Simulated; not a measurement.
# Ir4Ge8Tb4, PBE: a self-consistent calculation at fixed positions

Program: an electronic-structure code (development build), plane waves with its own PAW datasets. The cell matches entry 1526085 of the Crystallography Open Database, at 0.980 times its volume per atom.

## Input

Lengths are in Å, energies in eV and positions fractional. Keys for the starting density, mixing and convergence are left out.

```yaml
crystal:
  lattice:
    - [0.0, 0.0, 8.747916]
    - [4.228166, 0.0, 0.0]
    - [2.114083, 7.913585, -4.373958]
  atoms:
    - { symbol: Ir, position: [0.3962, 0.3553, 0.2894] }
    - { symbol: Ir, position: [0.1068, 0.6447, 0.7106] }
    - { symbol: Ir, position: [0.6038, 0.6447, 0.7106] }
    - { symbol: Ir, position: [0.8932, 0.3553, 0.2894] }
    - { symbol: Ge, position: [0.6443, 0.2026, 0.5948] }
    - { symbol: Ge, position: [0.0495, 0.7974, 0.4052] }
    - { symbol: Ge, position: [0.3557, 0.7974, 0.4052] }
    - { symbol: Ge, position: [0.9505, 0.2026, 0.5948] }
    - { symbol: Ge, position: [0.5739, 0.4261, 0.1478] }
    - { symbol: Ge, position: [0.4261, 0.5739, 0.8522] }
    - { symbol: Tb, position: [0.2575, 0.0, 0.0] }
    - { symbol: Tb, position: [0.7425, 0.0, 0.0] }
    - { symbol: Ge, position: [0.0761, 0.4239, 0.1522] }
    - { symbol: Ge, position: [0.9239, 0.5761, 0.8478] }
    - { symbol: Tb, position: [0.7106, 0.7894, 0.4212] }
    - { symbol: Tb, position: [0.2894, 0.2106, 0.5788] }
kpoints:
  mp_grid: { grid: [3, 5, 3], shift: [0.0, 0.5, 0.5] }
magnetization:
  spin_polarized: false
scf:
  occupations: { method: fermi_dirac }
  lower_state_search: "off"
hamiltonian:
  pseudopotentials: { kind: paw }
  xc: pbe
basis:
  ecutwfc: 420
```

## Result

- Free energy: -121867.4964 eV per cell, -7616.7185 eV per atom (its zero depends on the PAW datasets)
- Energy extrapolated to zero smearing: -121865.8764 eV per cell
- Valence electrons: 256
- k-points at the start of the run: 16
- Spin: not polarised

Electrons near each atom are the smooth valence density's integral over a sphere (radii in Å: Ir 1.40, Ge 1.40, Tb 1.40). The spheres may overlap, only waves up to 11 Å⁻¹ are summed, and the values aren't ionic charges.

| Atom | Electrons |
|---|---|
| Ir 1 | 16.31 |
| Ir 2 | 16.31 |
| Ir 3 | 16.31 |
| Ir 4 | 16.31 |
| Ge 5 | 13.36 |
| Ge 6 | 13.36 |
| Ge 7 | 13.36 |
| Ge 8 | 13.36 |
| Ge 9 | 13.39 |
| Ge 10 | 13.39 |
| Tb 11 | 16.83 |
| Tb 12 | 16.83 |
| Ge 13 | 13.21 |
| Ge 14 | 13.21 |
| Tb 15 | 17.05 |
| Tb 16 | 17.05 |

Long-wave Fourier components of the smooth valence density, as its integral over the cell times exp(-iG·r), in electrons:

| h k l | d, Å | Re | Im |
|---|---|---|---|
| 0 0 1 | 7.914 | -23.8 | 0.00 |
| 1 0 0 | 7.656 | -1.93 | 0.00 |
| 1 0 -1 | 7.656 | -1.93 | 0.00 |
| 1 0 1 | 4.518 | -2.46 | 0.00 |
| 1 0 -2 | 4.518 | -2.46 | 0.00 |
| 2 0 -1 | 4.374 | -22.2 | 0.00 |
| 0 1 0 | 4.085 | -22.8 | 0.00 |
| 0 1 1 | 4.085 | -22.8 | 0.00 |
| 0 0 2 | 3.957 | 2.19 | 0.00 |
| 2 0 0 | 3.828 | -1.30 | 0.00 |
| 2 0 -2 | 3.828 | -1.30 | 0.00 |
| 1 1 0 | 3.807 | -3.16 | 0.00 |
| 1 -1 -1 | 3.807 | -3.16 | 0.00 |
| 1 1 1 | 3.430 | 2.04 | 0.00 |

This state isn't known to be the ground state.
